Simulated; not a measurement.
# Pd4As4Cr4, r2SCAN: a self-consistent calculation at fixed positions

Program: an electronic-structure code (development build), plane waves with its own PAW datasets. The cell is a slab in vacuum. It was generated, and needn't be a real material.

## Input

Lengths are in Å, energies in eV and positions fractional. Keys for the starting density, mixing and convergence are left out.

```yaml
crystal:
  lattice:
    - [5.84228, 0.0, 0.0]
    - [0.022306, 5.790942, 0.0]
    - [0.0, 0.0, 21.19757031]
  atoms:
    - { symbol: Pd, position: [0.005804, 0.99427, 0.43442419] }
    - { symbol: Pd, position: [0.497282, 0.525529, 0.43463106] }
    - { symbol: Pd, position: [0.004787, 0.52923, 0.56563856] }
    - { symbol: Pd, position: [0.516921, 0.034614, 0.56578354] }
    - { symbol: As, position: [0.643441, 0.639374, 0.59439485] }
    - { symbol: As, position: [0.103421, 0.898817, 0.54313614] }
    - { symbol: As, position: [0.39895, 0.116675, 0.40347361] }
    - { symbol: As, position: [0.890316, 0.388447, 0.46025618] }
    - { symbol: Cr, position: [0.394634, 0.415943, 0.54029832] }
    - { symbol: Cr, position: [0.913629, 0.147717, 0.59901065] }
    - { symbol: Cr, position: [0.599695, 0.889056, 0.46445991] }
    - { symbol: Cr, position: [0.138885, 0.637166, 0.40098935] }
kpoints:
  mp_grid: { grid: [3, 3, 1], shift: [0.0, 0.0, 0.0] }
magnetization:
  spin_polarized: false
scf:
  occupations: { method: fermi_dirac }
  lower_state_search: "off"
hamiltonian:
  pseudopotentials: { kind: paw }
  xc: r2scan
efield:
  axis: 3
  dipole_correction: true
  amplitude: 0.203
basis:
  ecutwfc: 500
```

## Result

- Free energy: -60918.5239 eV per cell, -5076.5437 eV per atom (its zero depends on the PAW datasets)
- Energy extrapolated to zero smearing: -60918.2271 eV per cell
- Valence electrons: 188
- k-points at the start of the run: 5
- Spin: not polarised

Electrons near each atom are the smooth valence density's integral over a sphere (radii in Å: Pd 1.40, As 1.40, Cr 1.40). The spheres may overlap, only waves up to 11 Å⁻¹ are summed, and the values aren't ionic charges.

| Atom | Electrons |
|---|---|
| Pd 1 | 17.60 |
| Pd 2 | 17.70 |
| Pd 3 | 17.83 |
| Pd 4 | 17.56 |
| As 5 | 14.34 |
| As 6 | 14.54 |
| As 7 | 14.23 |
| As 8 | 14.25 |
| Cr 9 | 13.49 |
| Cr 10 | 13.36 |
| Cr 11 | 13.66 |
| Cr 12 | 13.34 |

Long-wave Fourier components of the smooth valence density, as the integral over the cell of the density times exp(-iG·r), in electrons:

| h k l | d, Å | Re | Im |
|---|---|---|---|
| 0 0 1 | 21.198 | -168 | 0.53 |
| 0 0 2 | 10.599 | 115 | -1.13 |
| 0 0 3 | 7.066 | -47.0 | 1.69 |
| 1 0 0 | 5.842 | 0.47 | -0.13 |
| 0 1 0 | 5.791 | 0.17 | 4.45 |
| 1 0 1 | 5.632 | -12.7 | 2.90 |
| 1 0 -1 | 5.632 | 12.1 | -3.18 |
| 0 1 1 | 5.586 | 0.89 | -5.22 |
| 0 1 -1 | 5.586 | -0.87 | -2.96 |
| 0 0 4 | 5.299 | -16.0 | -1.95 |
| 1 0 2 | 5.116 | 17.6 | -4.05 |
| 1 0 -2 | 5.116 | -18.0 | 5.63 |
| 0 1 2 | 5.082 | -1.71 | 4.92 |
| 0 1 -2 | 5.082 | 0.84 | 1.30 |

This state isn't known to be the ground state. Spin polarisation was switched off, and a magnetic state may lie much lower.
